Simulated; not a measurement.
# Ho4Bi4Sm2C4Ge4, PBE: a self-consistent calculation at fixed positions

Program: an electronic-structure code (development build), plane waves with its own PAW datasets. The cell is a stack of two films. It was generated, and needn't be a real material.

## Input

Lengths are in Å, energies in eV and positions fractional. Keys for the starting density, mixing and convergence are left out.

```yaml
crystal:
  lattice:
    - [4.145456, -0.026049, 0.018769]
    - [-2.050168, -3.582425, -0.002376]
    - [0.123748, -0.053359, 27.6812]
  atoms:
    - { symbol: Ho, position: [0.229315, 0.560678, 0.035381] }
    - { symbol: Ho, position: [0.538875, 0.183036, 0.175145] }
    - { symbol: Ho, position: [0.822897, 0.886611, 0.311158] }
    - { symbol: Ho, position: [0.236759, 0.515605, 0.455699] }
    - { symbol: Bi, position: [0.882114, 0.900544, 0.101284] }
    - { symbol: Bi, position: [0.205633, 0.553139, 0.2529] }
    - { symbol: Bi, position: [0.505496, 0.105798, 0.387657] }
    - { symbol: Bi, position: [0.937869, 0.837654, 0.523651] }
    - { symbol: Sm, position: [0.79503, 0.718477, 0.664389] }
    - { symbol: Sm, position: [0.791915, 0.720192, 0.87027] }
    - { symbol: C, position: [0.3996, 0.012673, 0.597896] }
    - { symbol: C, position: [0.357734, 0.927444, 0.811508] }
    - { symbol: C, position: [0.131247, 0.34816, 0.74744] }
    - { symbol: C, position: [0.061133, 0.300093, 0.949157] }
    - { symbol: Ge, position: [0.360722, 0.003298, 0.730102] }
    - { symbol: Ge, position: [0.449976, 0.042657, 0.940697] }
    - { symbol: Ge, position: [0.098165, 0.308929, 0.605791] }
    - { symbol: Ge, position: [0.10749, 0.290057, 0.822657] }
kpoints:
  mp_grid: { grid: [5, 5, 1], shift: [0.0, 0.0, 0.5] }
magnetization:
  spin_polarized: false
scf:
  occupations: { method: fermi_dirac }
  lower_state_search: "off"
hamiltonian:
  pseudopotentials: { kind: paw }
  xc: pbe
basis:
  ecutwfc: 420
```

## Result

- Free energy: -129510.9192 eV per cell, -7195.0511 eV per atom (its zero depends on the PAW datasets)
- Energy extrapolated to zero smearing: -129508.8224 eV per cell
- Valence electrons: 248
- k-points at the start of the run: 13
- Spin: not polarised

Electrons near each atom are the smooth valence density's integral over a sphere (radii in Å: Ho 1.40, Bi 1.40, Sm 1.40, C 1.06, Ge 1.40). The spheres may overlap, only waves up to 11 Å⁻¹ are summed, and the values aren't ionic charges.

| Atom | Electrons |
|---|---|
| Ho 1 | 18.97 |
| Ho 2 | 18.92 |
| Ho 3 | 19.10 |
| Ho 4 | 19.08 |
| Bi 5 | 13.13 |
| Bi 6 | 13.15 |
| Bi 7 | 13.08 |
| Bi 8 | 12.91 |
| Sm 9 | 13.80 |
| Sm 10 | 13.91 |
| C 11 | 3.33 |
| C 12 | 3.45 |
| C 13 | 3.43 |
| C 14 | 3.35 |
| Ge 15 | 12.96 |
| Ge 16 | 12.82 |
| Ge 17 | 12.98 |
| Ge 18 | 13.29 |

Long-wave Fourier components of the smooth valence density, as its integral over the cell times exp(-iG·r), in electrons:

| h k l | d, Å | Re | Im |
|---|---|---|---|
| 0 0 1 | 27.680 | -1.29 | -3.10 |
| 0 0 2 | 13.840 | -3.85 | 2.98 |
| 0 0 3 | 9.227 | -1.88 | -0.24 |
| 0 0 4 | 6.920 | -6.08 | -1.84 |
| 0 0 5 | 5.536 | -6.80 | -18.5 |
| 0 0 6 | 4.613 | 8.04 | 7.86 |
| 0 0 7 | 3.954 | 8.15 | -21.0 |
| 1 0 0 | 3.611 | 10.2 | -23.3 |
| 0 1 0 | 3.595 | 13.1 | 6.78 |
| 1 0 1 | 3.585 | -0.39 | 12.4 |
| 1 0 -1 | 3.576 | -23.4 | -14.2 |
| 1 -1 0 | 3.572 | 3.90 | 19.2 |
| 0 1 1 | 3.567 | 5.64 | -4.41 |
| 0 1 -1 | 3.563 | -0.04 | -4.28 |

This state isn't known to be the ground state.
